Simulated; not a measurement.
# P2K4Be, revPBE: a self-consistent calculation at fixed positions

Program: an electronic-structure code (development build), plane waves with its own PAW datasets. The cell is strained, with displaced atoms. It was generated, and needn't be a real material.

## Input

Lengths are in Å, energies in eV and positions fractional. Keys for the starting density, mixing and convergence are left out.

```yaml
crystal:
  lattice:
    - [5.443931, -0.144828, -0.021374]
    - [-2.84739, 4.944075, 0.072917]
    - [0.051573, -3.140046, 8.22461]
  atoms:
    - { symbol: P, position: [0.095177, 0.163533, 0.269774] }
    - { symbol: P, position: [0.961671, 0.868934, 0.759871] }
    - { symbol: K, position: [0.373601, 0.731547, 0.126787] }
    - { symbol: K, position: [0.661347, 0.248184, 0.861141] }
    - { symbol: K, position: [0.205002, 0.440435, 0.621815] }
    - { symbol: K, position: [0.790274, 0.56373, 0.371347] }
    - { symbol: Be, position: [0.991595, 0.00503, 0.993535] }
kpoints:
  mp_grid: { grid: [4, 4, 2], shift: [0.5, 0.0, 0.5] }
magnetization:
  spin_polarized: false
scf:
  occupations: { method: fermi_dirac }
  lower_state_search: "off"
hamiltonian:
  pseudopotentials: { kind: paw }
  xc: revpbe
basis:
  ecutwfc: 420
```

## Result

- Free energy: -7775.0228 eV per cell, -1110.7175 eV per atom (its zero depends on the PAW datasets)
- Energy extrapolated to zero smearing: -7775.0227 eV per cell
- Valence electrons: 48
- k-points at the start of the run: 16
- Spin: not polarised

Electrons near each atom are the smooth valence density's integral over a sphere (radii in Å: P 1.39, K 1.40, Be 1.31). The spheres may overlap, only waves up to 11 Å⁻¹ are summed, and the values aren't ionic charges.

| Atom | Electrons |
|---|---|
| P 1 | 4.36 |
| P 2 | 4.51 |
| K 3 | 7.85 |
| K 4 | 7.86 |
| K 5 | 7.87 |
| K 6 | 7.86 |
| Be 7 | 1.96 |

Long-wave Fourier components of the smooth valence density, as its integral over the cell times exp(-iG·r), in electrons:

| h k l | d, Å | Re | Im |
|---|---|---|---|
| 0 0 1 | 8.264 | 0.85 | 0.20 |
| 1 -1 0 | 4.783 | -0.80 | 1.43 |
| 0 1 -1 | 4.752 | 1.68 | -0.59 |
| 1 0 0 | 4.571 | 2.86 | -0.13 |
| 0 1 0 | 4.569 | -7.69 | -0.33 |
| 1 -1 1 | 4.493 | -6.40 | -0.86 |
| 1 0 -1 | 4.341 | -5.60 | -0.49 |
| 0 0 2 | 4.132 | -6.72 | 1.26 |
| 1 -1 -1 | 3.858 | -6.37 | 2.51 |
| 0 1 -2 | 3.780 | -10.1 | -0.53 |
| 1 0 1 | 3.728 | -7.43 | 1.79 |
| 0 1 1 | 3.518 | 15.4 | 1.73 |
| 1 -1 2 | 3.437 | 15.9 | 1.23 |
| 1 0 -2 | 3.379 | 16.4 | -2.15 |

This state isn't known to be the ground state.
